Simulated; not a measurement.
# Hf4Ni4Pd4, PBE +U: a self-consistent calculation at fixed positions

Program: an electronic-structure code (development build), plane waves with its own PAW datasets. The cell is a known structure type with other elements put in, then strained and with its atoms displaced. It was generated, and needn't be a real material.

## Input

Lengths are in Å, energies in eV and positions fractional. Keys for the starting density, mixing and convergence are left out.

```yaml
crystal:
  lattice:
    - [6.455717, -0.009328, -0.006562]
    - [-0.0055, 3.787907, -0.02109]
    - [-0.007556, -0.041184, 7.411804]
  atoms:
    - { symbol: Hf, position: [0.04676, 0.244571, 0.164692] }
    - { symbol: Hf, position: [0.461001, 0.747762, 0.683605] }
    - { symbol: Hf, position: [0.485674, 0.285957, 0.317308] }
    - { symbol: Hf, position: [0.980581, 0.701679, 0.819133] }
    - { symbol: Ni, position: [0.770356, 0.284938, 0.637465] }
    - { symbol: Ni, position: [0.730174, 0.726876, 0.15167] }
    - { symbol: Ni, position: [0.270228, 0.257451, 0.85954] }
    - { symbol: Ni, position: [0.246974, 0.720934, 0.36278] }
    - { symbol: Pd, position: [0.137029, 0.244302, 0.550838] }
    - { symbol: Pd, position: [0.35149, 0.740717, 0.047311] }
    - { symbol: Pd, position: [0.672832, 0.239264, 0.938771] }
    - { symbol: Pd, position: [0.885386, 0.75849, 0.446481] }
kpoints:
  mp_grid: { grid: [3, 5, 3], shift: [0.0, 0.5, 0.0] }
magnetization:
  spin_polarized: false
scf:
  occupations: { method: fermi_dirac, width: 0.0228 }
  lower_state_search: "off"
hamiltonian:
  pseudopotentials: { kind: paw }
  xc: pbe
  hubbard: { projectors: atomic, sites: [{ species: Pd, l: d, u_eff: 1.85 }] }
basis:
  ecutwfc: 420
```

## Result

- Free energy: -114138.4834 eV per cell, -9511.5403 eV per atom (its zero depends on the PAW datasets)
- Energy extrapolated to zero smearing: -114138.4754 eV per cell
- Valence electrons: 248
- k-points at the start of the run: 23
- Spin: not polarised

Electrons near each atom are the smooth valence density's integral over a sphere (radii in Å: Hf 1.40, Ni 1.38, Pd 1.40). The spheres may overlap, only waves up to 11 Å⁻¹ are summed, and the values aren't ionic charges.

| Atom | Electrons |
|---|---|
| Hf 1 | 24.01 |
| Hf 2 | 24.01 |
| Hf 3 | 24.12 |
| Hf 4 | 24.07 |
| Ni 5 | 18.14 |
| Ni 6 | 17.94 |
| Ni 7 | 18.24 |
| Ni 8 | 18.42 |
| Pd 9 | 17.77 |
| Pd 10 | 17.74 |
| Pd 11 | 17.63 |
| Pd 12 | 17.65 |

Eigenvalues of the Hubbard occupation matrices (for one spin):

- Pd 9 4d: 0.95 0.96 0.97 0.97 0.97
- Pd 10 4d: 0.95 0.96 0.97 0.97 0.97
- Pd 11 4d: 0.95 0.96 0.97 0.97 0.97
- Pd 12 4d: 0.96 0.96 0.96 0.97 0.97

Long-wave Fourier components of the smooth valence density, as its integral over the cell times exp(-iG·r), in electrons:

| h k l | d, Å | Re | Im |
|---|---|---|---|
| 0 0 1 | 7.411 | 1.15 | 1.59 |
| 1 0 0 | 6.456 | 3.42 | -12.2 |
| 1 0 -1 | 4.873 | 3.64 | -0.57 |
| 1 0 1 | 4.863 | -7.36 | 5.22 |
| 0 1 0 | 3.788 | -17.6 | -0.44 |
| 0 0 2 | 3.706 | -18.5 | 0.70 |
| 0 1 -1 | 3.388 | 5.98 | -1.85 |
| 0 1 1 | 3.358 | -4.06 | -3.44 |
| 1 -1 0 | 3.271 | 1.79 | 1.13 |
| 1 1 0 | 3.263 | -1.36 | -2.85 |
| 2 0 0 | 3.228 | 0.65 | 11.0 |
| 1 0 -2 | 3.217 | -14.6 | 4.22 |
| 1 0 2 | 3.211 | 30.5 | -0.81 |
| 1 -1 1 | 3.002 | 1.48 | -14.8 |

This state isn't known to be the ground state.
